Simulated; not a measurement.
# Si2Se4Hg, LDA: a self-consistent calculation at fixed positions

Program: an electronic-structure code (development build), plane waves with its own PAW datasets. The cell is a known structure type with other elements put in, then strained and with its atoms displaced. It was generated, and needn't be a real material.

## Input

Lengths are in Å, energies in eV and positions fractional. Keys for the starting density, mixing and convergence are left out.

```yaml
crystal:
  lattice:
    - [0.018041, 5.572703, -0.107266]
    - [5.704219, 0.018041, -0.038463]
    - [2.897406, 2.896538, -5.326147]
  atoms:
    - { symbol: Si, position: [0.735496, 0.227049, 0.540352] }
    - { symbol: Se, position: [0.383543, 0.396327, 0.753837] }
    - { symbol: Se, position: [0.6043, 0.149743, 0.256456] }
    - { symbol: Se, position: [0.86866, 0.885254, 0.75647] }
    - { symbol: Se, position: [0.146929, 0.628176, 0.241568] }
    - { symbol: Si, position: [0.498823, 0.501225, 0.976454] }
    - { symbol: Hg, position: [0.943909, 0.018435, 0.999092] }
kpoints:
  mp_grid: { grid: [4, 4, 4], shift: [0.5, 0.0, 0.5] }
magnetization:
  spin_polarized: false
scf:
  occupations: { method: fermi_dirac, width: 0.0971 }
  lower_state_search: "off"
hamiltonian:
  pseudopotentials: { kind: paw }
  xc: lda
basis:
  ecutwfc: 420
```

## Result

- Free energy: -36271.2892 eV per cell, -5181.6127 eV per atom (its zero depends on the PAW datasets)
- Energy extrapolated to zero smearing: -36271.2204 eV per cell
- Valence electrons: 92
- k-points at the start of the run: 32
- Spin: not polarised

Electrons near each atom are the smooth valence density's integral over a sphere (radii in Å: Si 1.40, Se 1.40, Hg 1.40). The spheres may overlap, only waves up to 11 Å⁻¹ are summed, and the values aren't ionic charges.

| Atom | Electrons |
|---|---|
| Si 1 | 3.43 |
| Se 2 | 15.28 |
| Se 3 | 15.26 |
| Se 4 | 15.43 |
| Se 5 | 15.03 |
| Si 6 | 3.65 |
| Hg 7 | 19.01 |

Long-wave Fourier components of the smooth valence density, as its integral over the cell times exp(-iG·r), in electrons:

| h k l | d, Å | Re | Im |
|---|---|---|---|
| 0 0 1 | 5.250 | 17.9 | 1.07 |
| 0 1 1 | 5.041 | 11.7 | 2.17 |
| 1 0 1 | 5.000 | 10.3 | 4.06 |
| 0 1 0 | 4.984 | 12.3 | -4.70 |
| 1 0 0 | 4.844 | 9.32 | 6.26 |
| 1 1 1 | 3.997 | 14.7 | 5.26 |
| 1 -1 0 | 3.973 | 13.8 | 7.13 |
| 1 1 2 | 3.238 | 9.54 | -41.8 |
| 1 -1 1 | 3.196 | 10.6 | 50.7 |
| 1 -1 -1 | 3.141 | 18.3 | -38.1 |
| 1 1 0 | 3.125 | 19.2 | 47.6 |
| 1 0 2 | 3.016 | 12.3 | 5.06 |
| 0 1 2 | 3.001 | 14.0 | -0.52 |
| 0 1 -1 | 2.965 | 11.9 | -0.32 |

This state isn't known to be the ground state.
